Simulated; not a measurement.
# Rb4O6Tb2, PBE: a self-consistent calculation at fixed positions

Program: an electronic-structure code (development build), plane waves with its own PAW datasets. The cell is disordered. It was generated, and needn't be a real material.

## Input

Lengths are in Å, energies in eV and positions fractional. Keys for the starting density, mixing and convergence are left out.

```yaml
crystal:
  lattice:
    - [6.523993, 0.794593, 1.125316]
    - [-0.090291, 6.471827, 0.190525]
    - [0.57865, -1.964339, 6.601556]
  atoms:
    - { symbol: Rb, position: [0.069953, 0.133399, 0.41493] }
    - { symbol: Rb, position: [0.926886, 0.710264, 0.636351] }
    - { symbol: Rb, position: [0.278186, 0.014215, 0.867813] }
    - { symbol: Rb, position: [0.969989, 0.544448, 0.088694] }
    - { symbol: O, position: [0.659995, 0.033972, 0.930479] }
    - { symbol: O, position: [0.335466, 0.307343, 0.624916] }
    - { symbol: O, position: [0.429455, 0.270162, 0.160532] }
    - { symbol: O, position: [0.708698, 0.473175, 0.407013] }
    - { symbol: O, position: [0.557083, 0.267378, 0.734211] }
    - { symbol: O, position: [0.791628, 0.38246, 0.765399] }
    - { symbol: Tb, position: [0.595869, 0.976842, 0.397154] }
    - { symbol: Tb, position: [0.474394, 0.60316, 0.039957] }
kpoints:
  mp_grid: { grid: [3, 3, 3], shift: [0.5, 0.5, 0.5] }
magnetization:
  spin_polarized: false
scf:
  occupations: { method: fermi_dirac }
  lower_state_search: "off"
hamiltonian:
  pseudopotentials: { kind: paw }
  xc: pbe
basis:
  ecutwfc: 420
```

## Result

- Free energy: -36340.6776 eV per cell, -3028.3898 eV per atom (its zero depends on the PAW datasets)
- Energy extrapolated to zero smearing: -36339.7324 eV per cell
- Valence electrons: 110
- k-points at the start of the run: 14
- Spin: not polarised

Electrons near each atom are the smooth valence density's integral over a sphere (radii in Å: Rb 1.40, O 0.95, Tb 1.40). The spheres may overlap, only waves up to 11 Å⁻¹ are summed, and the values aren't ionic charges.

| Atom | Electrons |
|---|---|
| Rb 1 | 7.50 |
| Rb 2 | 7.52 |
| Rb 3 | 7.52 |
| Rb 4 | 7.52 |
| O 5 | 5.32 |
| O 6 | 5.41 |
| O 7 | 5.36 |
| O 8 | 5.37 |
| O 9 | 5.36 |
| O 10 | 5.44 |
| Tb 11 | 16.80 |
| Tb 12 | 16.81 |

Long-wave Fourier components of the smooth valence density, as its integral over the cell times exp(-iG·r), in electrons:

| h k l | d, Å | Re | Im |
|---|---|---|---|
| 0 0 1 | 6.472 | 2.16 | -1.00 |
| 1 0 0 | 6.421 | -27.6 | 11.8 |
| 0 1 0 | 6.162 | -1.49 | -7.66 |
| 0 1 -1 | 5.289 | -23.5 | 10.6 |
| 1 0 1 | 5.254 | -8.94 | -3.09 |
| 1 1 0 | 4.891 | -10.5 | 2.15 |
| 1 -1 1 | 4.193 | 18.2 | 2.54 |
| 1 -1 0 | 4.104 | -0.52 | -6.45 |
| 1 0 -1 | 4.081 | -10.4 | -15.3 |
| 1 1 -1 | 3.980 | 18.0 | -9.64 |
| 0 1 1 | 3.932 | -9.05 | 6.44 |
| 1 1 1 | 3.828 | 12.0 | -0.74 |
| 0 1 -2 | 3.281 | -4.26 | -15.8 |
| 0 0 2 | 3.236 | 11.0 | 5.01 |

This state isn't known to be the ground state.
